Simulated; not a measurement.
# Si8Sr4Tl8B, a composed functional: a self-consistent calculation at fixed positions

Program: an electronic-structure code (development build), plane waves with its own PAW datasets. The cell is a crystal's, with a point defect. It was generated, and needn't be a real material.

## Input

Lengths are in Å, energies in eV and positions fractional. Keys for the starting density, mixing and convergence are left out.

```yaml
crystal:
  lattice:
    - [-2.353857, 7.07907, 5.441789]
    - [7.136321, -2.34892, 5.46031]
    - [2.359428, 2.354491, -5.432551]
  atoms:
    - { symbol: Si, position: [0.202677, 0.174118, 0.589402] }
    - { symbol: Si, position: [0.182925, 0.690757, 0.146736] }
    - { symbol: Si, position: [0.687772, 0.159236, 0.103466] }
    - { symbol: Si, position: [0.680835, 0.680731, 0.591147] }
    - { symbol: Si, position: [0.320548, 0.308095, 0.3899] }
    - { symbol: Si, position: [0.294924, 0.823977, 0.871766] }
    - { symbol: Si, position: [0.824533, 0.305096, 0.875935] }
    - { symbol: Si, position: [0.841426, 0.828264, 0.396005] }
    - { symbol: Sr, position: [0.972274, 0.008182, 0.993679] }
    - { symbol: Sr, position: [0.985069, 0.485303, 0.490629] }
    - { symbol: Sr, position: [0.504155, 0.98589, 0.516928] }
    - { symbol: Sr, position: [0.536771, 0.538554, 0.089069] }
    - { symbol: Tl, position: [0.361591, 0.124739, 0.985781] }
    - { symbol: Tl, position: [0.381268, 0.598258, 0.486297] }
    - { symbol: Tl, position: [0.896689, 0.140512, 0.502182] }
    - { symbol: Tl, position: [0.86948, 0.617361, 0.018484] }
    - { symbol: Tl, position: [0.135037, 0.369486, 0.997287] }
    - { symbol: Tl, position: [0.143378, 0.902576, 0.52302] }
    - { symbol: Tl, position: [0.634293, 0.371975, 0.522901] }
    - { symbol: Tl, position: [0.634776, 0.877412, 0.013299] }
    - { symbol: B, position: [0.138622, 0.7651, 0.898754] }
kpoints:
  mp_grid: { grid: [2, 2, 3], shift: [0.5, 0.5, 0.5] }
magnetization:
  spin_polarized: false
scf:
  occupations: { method: fermi_dirac, width: 0.0119 }
  lower_state_search: "off"
hamiltonian:
  pseudopotentials: { kind: paw }
  xc: { exchange: { rpw86: 0.14, pbe: 0.86 }, correlation: pbe }
basis:
  ecutwfc: 420
```

## Result

- Free energy: -111091.1751 eV per cell, -5290.0560 eV per atom (its zero depends on the PAW datasets)
- Energy extrapolated to zero smearing: -111091.1716 eV per cell
- Valence electrons: 179
- k-points at the start of the run: 6
- Spin: not polarised

Electrons near each atom are the smooth valence density's integral over a sphere (radii in Å: Si 1.40, Sr 1.40, Tl 1.40, B 1.15). The spheres may overlap, only waves up to 11 Å⁻¹ are summed, and the values aren't ionic charges.

| Atom | Electrons |
|---|---|
| Si 1 | 3.42 |
| Si 2 | 3.55 |
| Si 3 | 3.25 |
| Si 4 | 3.21 |
| Si 5 | 3.30 |
| Si 6 | 3.93 |
| Si 7 | 3.25 |
| Si 8 | 3.24 |
| Sr 9 | 8.06 |
| Sr 10 | 8.01 |
| Sr 11 | 8.00 |
| Sr 12 | 8.06 |
| Tl 13 | 11.50 |
| Tl 14 | 11.51 |
| Tl 15 | 11.53 |
| Tl 16 | 11.46 |
| Tl 17 | 11.45 |
| Tl 18 | 11.63 |
| Tl 19 | 11.47 |
| Tl 20 | 11.50 |
| B 21 | 3.30 |

Long-wave Fourier components of the smooth valence density, as its integral over the cell times exp(-iG·r), in electrons:

| h k l | d, Å | Re | Im |
|---|---|---|---|
| 0 1 0 | 8.722 | 1.42 | -0.38 |
| 1 0 0 | 8.662 | 3.19 | 0.20 |
| 1 -1 0 | 6.689 | 3.01 | -0.13 |
| 1 0 -1 | 5.749 | -0.48 | -1.94 |
| 0 1 -1 | 5.746 | -0.30 | -1.91 |
| 1 1 0 | 5.717 | 1.10 | -7.48 |
| 0 0 1 | 5.689 | -0.23 | -1.00 |
| 1 1 -1 | 5.442 | -50.8 | 3.97 |
| 0 2 0 | 4.361 | 16.2 | -1.36 |
| 1 -1 -1 | 4.343 | 5.12 | 5.37 |
| 2 0 0 | 4.331 | 7.96 | -1.58 |
| 1 -1 1 | 4.325 | 14.7 | -4.68 |
| 0 2 -1 | 4.227 | -0.37 | -1.18 |
| 2 0 -1 | 4.215 | -8.55 | 0.02 |

This state isn't known to be the ground state.
